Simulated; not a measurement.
# V2Cl6, r2SCAN: a self-consistent calculation at fixed positions

Program: an electronic-structure code (development build), plane waves with its own PAW datasets. The cell matches entry 1536707 of the Crystallography Open Database, at 1.023 times its volume per atom.

## Input

Lengths are in Å, energies in eV and positions fractional. Keys for the starting density, mixing and convergence are left out.

```yaml
crystal:
  lattice:
    - [3.028836, 5.246094, 0.0]
    - [-3.028836, 5.246094, 0.0]
    - [-3.028836, 1.748695, 5.82391]
  atoms:
    - { symbol: V, position: [0.3333, 0.3334, 0.9999] }
    - { symbol: V, position: [0.6667, 0.6666, 0.0001] }
    - { symbol: Cl, position: [0.078, 0.1773, 0.234] }
    - { symbol: Cl, position: [0.7447, 0.844, 0.234] }
    - { symbol: Cl, position: [0.4113, 0.5107, 0.234] }
    - { symbol: Cl, position: [0.922, 0.8227, 0.766] }
    - { symbol: Cl, position: [0.2553, 0.156, 0.766] }
    - { symbol: Cl, position: [0.5887, 0.4893, 0.766] }
kpoints:
  mp_grid: { grid: [4, 4, 3], shift: [0.0, 0.5, 0.0] }
magnetization:
  spin_polarized: false
scf:
  occupations: { method: fermi_dirac, width: 0.0837 }
  lower_state_search: "off"
hamiltonian:
  pseudopotentials: { kind: paw }
  xc: r2scan
basis:
  ecutwfc: 500
```

## Result

- Free energy: -12345.5921 eV per cell, -1543.1990 eV per atom (its zero depends on the PAW datasets)
- Energy extrapolated to zero smearing: -12345.4362 eV per cell
- Valence electrons: 68
- k-points at the start of the run: 24
- Spin: not polarised

Electrons near each atom are the smooth valence density's integral over a sphere (radii in Å: V 1.40, Cl 1.28). The spheres may overlap, only waves up to 11 Å⁻¹ are summed, and the values aren't ionic charges.

| Atom | Electrons |
|---|---|
| V 1 | 11.93 |
| V 2 | 11.93 |
| Cl 3 | 6.22 |
| Cl 4 | 6.22 |
| Cl 5 | 6.22 |
| Cl 6 | 6.22 |
| Cl 7 | 6.22 |
| Cl 8 | 6.22 |

Long-wave Fourier components of the smooth valence density, as its integral over the cell times exp(-iG·r), in electrons:

| h k l | d, Å | Re | Im |
|---|---|---|---|
| 0 0 1 | 5.824 | 25.7 | 0.00 |
| 0 1 1 | 5.024 | -10.6 | 0.00 |
| 1 0 0 | 5.024 | -10.6 | 0.00 |
| 1 1 0 | 5.024 | -10.6 | 0.00 |
| 0 1 0 | 4.497 | -10.1 | 0.00 |
| 1 1 1 | 4.497 | -10.1 | 0.00 |
| 1 0 -1 | 4.497 | -10.1 | 0.00 |
| 0 1 2 | 3.357 | -8.73 | 0.00 |
| 1 0 1 | 3.357 | -8.72 | 0.00 |
| 1 1 -1 | 3.357 | -8.72 | 0.00 |
| 1 2 1 | 3.029 | 5.94 | 0.00 |
| 1 -1 -1 | 3.029 | 5.94 | 0.00 |
| 2 1 0 | 3.029 | 5.94 | 0.00 |
| 0 0 2 | 2.912 | -3.41 | 0.00 |

This state isn't known to be the ground state.
